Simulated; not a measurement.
# Ag4S8, r2SCAN: a self-consistent calculation at fixed positions

Program: an electronic-structure code (development build), plane waves with its own PAW datasets. The cell is a known structure type with other elements put in, then strained and with its atoms displaced. It was generated, and needn't be a real material.

## Input

Lengths are in Å, energies in eV and positions fractional. Keys for the starting density, mixing and convergence are left out.

```yaml
crystal:
  lattice:
    - [3.200218, 5.602783, 0.126588]
    - [3.091082, -5.538784, 0.154672]
    - [2.661761, 0.047036, -6.75315]
  atoms:
    - { symbol: Ag, position: [0.508398, 0.912547, 0.89061] }
    - { symbol: Ag, position: [0.92282, 0.500464, 0.360682] }
    - { symbol: S, position: [0.812675, 0.047381, 0.556038] }
    - { symbol: S, position: [0.027376, 0.772062, 0.030842] }
    - { symbol: Ag, position: [0.150067, 0.294272, 0.895167] }
    - { symbol: Ag, position: [0.241643, 0.148532, 0.385571] }
    - { symbol: S, position: [0.577987, 0.806843, 0.399568] }
    - { symbol: S, position: [0.762653, 0.567243, 0.892241] }
    - { symbol: S, position: [0.783419, 0.218736, 0.025657] }
    - { symbol: S, position: [0.169123, 0.73285, 0.566833] }
    - { symbol: S, position: [0.476299, 0.387924, 0.609455] }
    - { symbol: S, position: [0.40593, 0.48279, 0.10704] }
kpoints:
  mp_grid: { grid: [4, 4, 3], shift: [0.5, 0.5, 0.0] }
magnetization:
  spin_polarized: false
scf:
  occupations: { method: methfessel_paxton, width: 0.0153 }
  lower_state_search: "off"
hamiltonian:
  pseudopotentials: { kind: paw }
  xc: r2scan
basis:
  ecutwfc: 500
```

## Result

- Free energy: -37659.1139 eV per cell, -3138.2595 eV per atom (its zero depends on the PAW datasets)
- Energy extrapolated to zero smearing: -37659.1139 eV per cell
- Valence electrons: 124
- k-points at the start of the run: 24
- Spin: not polarised

Electrons near each atom are the smooth valence density's integral over a sphere (radii in Å: Ag 1.40, S 1.32). The spheres may overlap, only waves up to 11 Å⁻¹ are summed, and the values aren't ionic charges.

| Atom | Electrons |
|---|---|
| Ag 1 | 18.09 |
| Ag 2 | 18.03 |
| S 3 | 5.34 |
| S 4 | 5.42 |
| Ag 5 | 18.32 |
| Ag 6 | 18.16 |
| S 7 | 5.08 |
| S 8 | 5.31 |
| S 9 | 5.49 |
| S 10 | 5.19 |
| S 11 | 5.22 |
| S 12 | 5.41 |

Long-wave Fourier components of the smooth valence density, as its integral over the cell times exp(-iG·r), in electrons:

| h k l | d, Å | Re | Im |
|---|---|---|---|
| 0 0 1 | 6.865 | 3.42 | -0.84 |
| 1 -1 0 | 5.570 | -2.37 | 5.42 |
| 1 0 0 | 5.289 | 6.19 | -14.0 |
| 0 1 0 | 5.216 | -2.27 | -14.5 |
| 1 0 1 | 4.944 | -8.47 | -12.4 |
| 0 1 1 | 4.865 | 0.43 | 11.5 |
| 1 -1 1 | 4.339 | -21.6 | 19.4 |
| 1 -1 -1 | 4.312 | 15.0 | 20.4 |
| 1 0 -1 | 3.701 | -9.80 | 12.9 |
| 0 1 -1 | 3.684 | 6.28 | -8.00 |
| 0 0 2 | 3.433 | 18.8 | 47.0 |
| 1 0 2 | 3.361 | 12.3 | 4.70 |
| 0 1 2 | 3.330 | 18.7 | 2.60 |
| 2 -1 0 | 3.175 | -0.38 | -35.5 |

This state isn't known to be the ground state.
